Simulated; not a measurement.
# Cr4O6, a composed functional: a self-consistent calculation at fixed positions

Program: an electronic-structure code (development build), plane waves with its own PAW datasets. The cell is strained, with displaced atoms. It was generated, and needn't be a real material.

## Input

Lengths are in Å, energies in eV and positions fractional. Keys for the starting density, mixing and convergence are left out.

```yaml
crystal:
  lattice:
    - [5.50271848, 0.06204673, -0.07323812]
    - [3.20705128, 4.53690411, 0.06461714]
    - [3.11888607, 1.77563129, 4.28989135]
  atoms:
    - { symbol: Cr, position: [0.08583688, 0.10739326, 0.0749373] }
    - { symbol: Cr, position: [0.41832157, 0.35990783, 0.41383098] }
    - { symbol: Cr, position: [0.89937236, 0.90535192, 0.88452071] }
    - { symbol: Cr, position: [0.57937699, 0.6153368, 0.59902382] }
    - { symbol: O, position: [0.70756657, 0.79676073, 0.24371466] }
    - { symbol: O, position: [0.24746368, 0.72732086, 0.80738797] }
    - { symbol: O, position: [0.80020146, 0.2655712, 0.67844738] }
    - { symbol: O, position: [0.29113144, 0.18637492, 0.75340553] }
    - { symbol: O, position: [0.7666766, 0.28965661, 0.21841848] }
    - { symbol: O, position: [0.1889362, 0.74768901, 0.31240752] }
kpoints:
  mp_grid: { grid: [3, 3, 3], shift: [0, 0, 0] }
magnetization:
  spin_polarized: false
scf:
  occupations: { method: fermi_dirac }
hamiltonian:
  pseudopotentials: { kind: paw }
  xc:
    exchange: hjs_pbesol
    correlation: pbesol
    exx: { coeff: 0.279, omega: 0.202 }
basis:
  ecutwfc: 420
```

## Result

The hybrid ran on the mesh above. Its free energy and density were then corrected to a 4×4×4 mesh, by adding the change that a PBEsol run showed between the two meshes.

- Free energy: -16784.8965 eV per cell, -1678.4896 eV per atom (its zero depends on the PAW datasets)
- Valence electrons: 92
- k-points at the start of the run: 14
- Spin: not polarised

Electrons near each atom are the smooth valence density's integral over a sphere (radii in Å: Cr 1.40, O 0.95). The spheres may overlap, only waves up to 11 Å⁻¹ are summed, and the values aren't ionic charges.

| Atom | Electrons |
|---|---|
| Cr 1 | 18.48 |
| Cr 2 | 17.38 |
| Cr 3 | 17.71 |
| Cr 4 | 17.94 |
| O 5 | 6.17 |
| O 6 | 6.43 |
| O 7 | 6.34 |
| O 8 | 6.54 |
| O 9 | 6.48 |
| O 10 | 6.06 |

Long-wave Fourier components of the smooth valence density, as its integral over the cell times exp(-iG·r), in electrons:

| h k l | d, Å | Re | Im |
|---|---|---|---|
| 1 1 1 | 4.699 | 2.29 | -0.46 |
| 0 0 1 | 4.288 | -1.45 | 2.69 |
| 1 0 0 | 4.234 | 0.57 | 0.82 |
| 0 1 0 | 4.136 | 3.36 | -1.50 |
| 0 1 1 | 3.826 | 20.2 | 2.46 |
| 1 1 0 | 3.780 | 21.8 | -1.10 |
| 1 0 1 | 3.636 | 26.7 | -0.73 |
| 1 1 2 | 2.780 | -33.6 | -0.90 |
| 1 2 1 | 2.754 | -36.5 | -2.19 |
| 2 1 1 | 2.733 | -33.3 | -5.53 |
| 1 0 -1 | 2.629 | 24.5 | -0.74 |
| 0 1 -1 | 2.521 | 25.3 | -0.48 |
| 1 -1 0 | 2.512 | 23.5 | -0.60 |
| 1 2 2 | 2.415 | -0.59 | -1.53 |

This state isn't known to be the ground state.
